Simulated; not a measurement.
# I2O2La2Ni, a composed functional: a self-consistent calculation at fixed positions

Program: an electronic-structure code (development build), plane waves with its own PAW datasets. The cell is a crystal's, with a point defect. It was generated, and needn't be a real material.

## Input

Lengths are in Å, energies in eV and positions fractional. Keys for the starting density, mixing and convergence are left out.

```yaml
crystal:
  lattice:
    - [4.445513, 0.036852, 0.026709]
    - [0.036852, 4.561436, -0.046646]
    - [0.044623, -0.077933, 7.549127]
  atoms:
    - { symbol: I, position: [0.936717, 0.461299, 0.6244] }
    - { symbol: I, position: [0.429962, 0.011891, 0.348285] }
    - { symbol: O, position: [0.004431, 0.013496, 0.999103] }
    - { symbol: O, position: [0.49887, 0.50589, 0.028189] }
    - { symbol: La, position: [0.042038, 0.543622, 0.196404] }
    - { symbol: La, position: [0.506215, 0.966973, 0.835919] }
    - { symbol: Ni, position: [0.502708, 0.461322, 0.499357] }
kpoints:
  mp_grid: { grid: [4, 4, 3], shift: [0.0, 0.5, 0.5] }
magnetization:
  spin_polarized: false
scf:
  occupations: { method: fermi_dirac, width: 0.021 }
  lower_state_search: "off"
hamiltonian:
  pseudopotentials: { kind: paw }
  xc:
    exchange: { pbe: { weight: 1.0, kappa: 0.876, mu: 0.1832 } }
    correlation: pbe
basis:
  ecutwfc: 420
```

## Result

- Free energy: -34351.5727 eV per cell, -4907.3675 eV per atom (its zero depends on the PAW datasets)
- Energy extrapolated to zero smearing: -34351.5727 eV per cell
- Valence electrons: 86
- k-points at the start of the run: 24
- Spin: not polarised

Electrons near each atom are the smooth valence density's integral over a sphere (radii in Å: I 1.40, O 0.95, La 1.40, Ni 1.38). The spheres may overlap, only waves up to 11 Å⁻¹ are summed, and the values aren't ionic charges.

| Atom | Electrons |
|---|---|
| I 1 | 15.41 |
| I 2 | 15.29 |
| O 3 | 5.54 |
| O 4 | 5.55 |
| La 5 | 8.20 |
| La 6 | 8.09 |
| Ni 7 | 18.18 |

Long-wave Fourier components of the smooth valence density, as its integral over the cell times exp(-iG·r), in electrons:

| h k l | d, Å | Re | Im |
|---|---|---|---|
| 0 0 1 | 7.548 | -17.7 | -3.59 |
| 0 1 0 | 4.560 | -15.0 | -5.03 |
| 1 0 0 | 4.445 | -15.7 | -1.88 |
| 0 1 -1 | 3.939 | 15.5 | 14.4 |
| 0 1 1 | 3.868 | 19.0 | -0.10 |
| 1 0 1 | 3.851 | 3.36 | 6.64 |
| 1 0 -1 | 3.810 | 21.6 | -8.97 |
| 0 0 2 | 3.774 | 14.2 | -0.84 |
| 1 1 0 | 3.210 | -3.51 | -6.19 |
| 1 -1 0 | 3.157 | -5.24 | -8.97 |
| 1 1 -1 | 2.960 | -0.07 | 1.96 |
| 1 1 1 | 2.947 | 7.41 | 3.96 |
| 0 1 -2 | 2.937 | -13.4 | -30.6 |
| 1 -1 1 | 2.937 | 0.87 | 8.17 |

This state isn't known to be the ground state.
